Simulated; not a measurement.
# Nb2Br10, PBEsol +U: a self-consistent calculation at fixed positions

Program: an electronic-structure code (development build), plane waves with its own PAW datasets. The cell is a slab in vacuum. It was generated, and needn't be a real material.

## Input

Lengths are in Å, energies in eV and positions fractional. Keys for the starting density, mixing and convergence are left out.

```yaml
crystal:
  lattice:
    - [7.126807, 0.0, 0.0]
    - [0.223474, 11.788743, 0.0]
    - [0.0, 0.0, 21.00461703]
  atoms:
    - { symbol: Nb, position: [0.762568, 0.754944, 0.41211976] }
    - { symbol: Nb, position: [0.884348, 0.510758, 0.55772467] }
    - { symbol: Br, position: [0.053922, 0.650059, 0.46315409] }
    - { symbol: Br, position: [0.600106, 0.603896, 0.50190454] }
    - { symbol: Br, position: [0.301383, 0.889286, 0.55483498] }
    - { symbol: Br, position: [0.343182, 0.360488, 0.40467293] }
    - { symbol: Br, position: [0.800127, 0.891863, 0.50205833] }
    - { symbol: Br, position: [0.873982, 0.359262, 0.47367947] }
    - { symbol: Br, position: [0.023045, 0.123518, 0.59532707] }
    - { symbol: Br, position: [0.214894, 0.444098, 0.58289479] }
    - { symbol: Br, position: [0.510179, 0.15539, 0.55282083] }
    - { symbol: Br, position: [0.135834, 0.091699, 0.42742621] }
kpoints:
  mp_grid: { grid: [3, 2, 1], shift: [0.5, 0.0, 0.0] }
magnetization:
  spin_polarized: false
scf:
  occupations: { method: fermi_dirac }
  lower_state_search: "off"
hamiltonian:
  pseudopotentials: { kind: paw }
  xc: pbesol
  hubbard:
    projectors: all-electron-ortho-atomic
    sites: [{ species: Nb, l: d, u: 2.48, j: 0.77 }]
efield:
  axis: 3
  dipole_correction: true
  amplitude: -0.071
basis:
  ecutwfc: 420
```

## Result

- Free energy: -36345.5973 eV per cell, -3028.7998 eV per atom (its zero depends on the PAW datasets)
- Energy extrapolated to zero smearing: -36345.1524 eV per cell
- Valence electrons: 96
- k-points at the start of the run: 4
- Spin: not polarised

Electrons near each atom are the smooth valence density's integral over a sphere (radii in Å: Nb 1.40, Br 1.40). The spheres may overlap, only waves up to 11 Å⁻¹ are summed, and the values aren't ionic charges.

| Atom | Electrons |
|---|---|
| Nb 1 | 11.04 |
| Nb 2 | 11.03 |
| Br 3 | 6.00 |
| Br 4 | 6.05 |
| Br 5 | 5.81 |
| Br 6 | 5.82 |
| Br 7 | 5.94 |
| Br 8 | 5.94 |
| Br 9 | 5.76 |
| Br 10 | 5.99 |
| Br 11 | 5.75 |
| Br 12 | 5.78 |

Eigenvalues of the Hubbard occupation matrices (for one spin):

- Nb 1 4d: 0.15 0.22 0.29 0.45 0.82
- Nb 2 4d: 0.26 0.32 0.35 0.38 0.54

Long-wave Fourier components of the smooth valence density, as its integral over the cell times exp(-iG·r), in electrons:

| h k l | d, Å | Re | Im |
|---|---|---|---|
| 0 0 1 | 21.005 | -86.5 | 0.36 |
| 0 1 0 | 11.789 | -11.0 | 4.04 |
| 0 0 2 | 10.502 | 61.9 | -1.17 |
| 0 1 1 | 10.280 | 16.0 | -4.91 |
| 0 1 -1 | 10.280 | 4.74 | -4.45 |
| 0 1 2 | 7.842 | -17.9 | 6.89 |
| 0 1 -2 | 7.842 | 0.67 | 5.22 |
| 1 0 0 | 7.125 | 16.0 | 7.76 |
| 0 0 3 | 7.002 | -31.1 | 2.58 |
| 1 0 1 | 6.748 | -10.7 | -6.42 |
| 1 0 -1 | 6.748 | -17.9 | -10.2 |
| 1 1 0 | 6.150 | -21.5 | -5.82 |
| 1 -1 0 | 6.048 | 11.2 | -6.92 |
| 0 1 3 | 6.020 | 15.9 | -8.82 |

This state isn't known to be the ground state.
